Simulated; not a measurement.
# Rh3LaB, r2SCANh: a self-consistent calculation at fixed positions

Program: an electronic-structure code (development build), plane waves with its own PAW datasets. The cell is strained, with displaced atoms. It was generated, and needn't be a real material.

## Input

Lengths are in Å, energies in eV and positions fractional. Keys for the starting density, mixing and convergence are left out.

```yaml
crystal:
  lattice:
    - [4.170122, -0.03055, 0.040172]
    - [-0.03055, 4.207426, -0.012943]
    - [0.040172, -0.012943, 4.185929]
  atoms:
    - { symbol: Rh, position: [0.02468, 0.522528, 0.535551] }
    - { symbol: Rh, position: [0.476069, 0.98027, 0.523619] }
    - { symbol: Rh, position: [0.494791, 0.535878, 0.952763] }
    - { symbol: La, position: [0.021752, 0.983373, 0.023101] }
    - { symbol: B, position: [0.474585, 0.566695, 0.489094] }
kpoints:
  mp_grid: { grid: [3, 3, 3], shift: [0, 0, 0] }
magnetization:
  spin_polarized: false
scf:
  occupations: { method: fermi_dirac }
hamiltonian:
  pseudopotentials: { kind: paw }
  xc: r2scanh
basis:
  ecutwfc: 500
```

## Result

The hybrid ran on the mesh above. Its free energy and density were then corrected to a 4×4×4 mesh, by adding the change that an r2SCAN run showed between the two meshes.

- Free energy: -25666.9807 eV per cell, -5133.3961 eV per atom (its zero depends on the PAW datasets)
- Valence electrons: 65
- k-points at the start of the run: 14
- Spin: not polarised

Electrons near each atom are the smooth valence density's integral over a sphere (radii in Å: Rh 1.40, La 1.40, B 1.15). The spheres may overlap, only waves up to 11 Å⁻¹ are summed, and the values aren't ionic charges.

| Atom | Electrons |
|---|---|
| Rh 1 | 16.74 |
| Rh 2 | 16.87 |
| Rh 3 | 16.74 |
| La 4 | 8.46 |
| B 5 | 4.08 |

Long-wave Fourier components of the smooth valence density, as its integral over the cell times exp(-iG·r), in electrons:

| h k l | d, Å | Re | Im |
|---|---|---|---|
| 0 1 0 | 4.207 | -8.47 | 8.08 |
| 0 0 1 | 4.185 | -9.15 | 7.81 |
| 1 0 0 | 4.169 | -9.02 | -5.71 |
| 1 -1 0 | 2.983 | -6.13 | 2.49 |
| 1 0 1 | 2.982 | -4.29 | -0.26 |
| 0 1 -1 | 2.976 | -3.92 | 3.63 |
| 0 1 1 | 2.958 | -6.18 | -5.00 |
| 1 1 0 | 2.940 | -4.79 | -2.29 |
| 1 0 -1 | 2.926 | -5.52 | 5.35 |
| 1 -1 1 | 2.450 | 26.4 | -0.08 |
| 1 1 1 | 2.417 | 26.3 | -2.52 |
| 1 -1 -1 | 2.409 | 27.2 | 2.15 |
| 1 1 -1 | 2.395 | 25.5 | -0.60 |
| 0 2 0 | 2.103 | 22.3 | -3.44 |

This state isn't known to be the ground state.
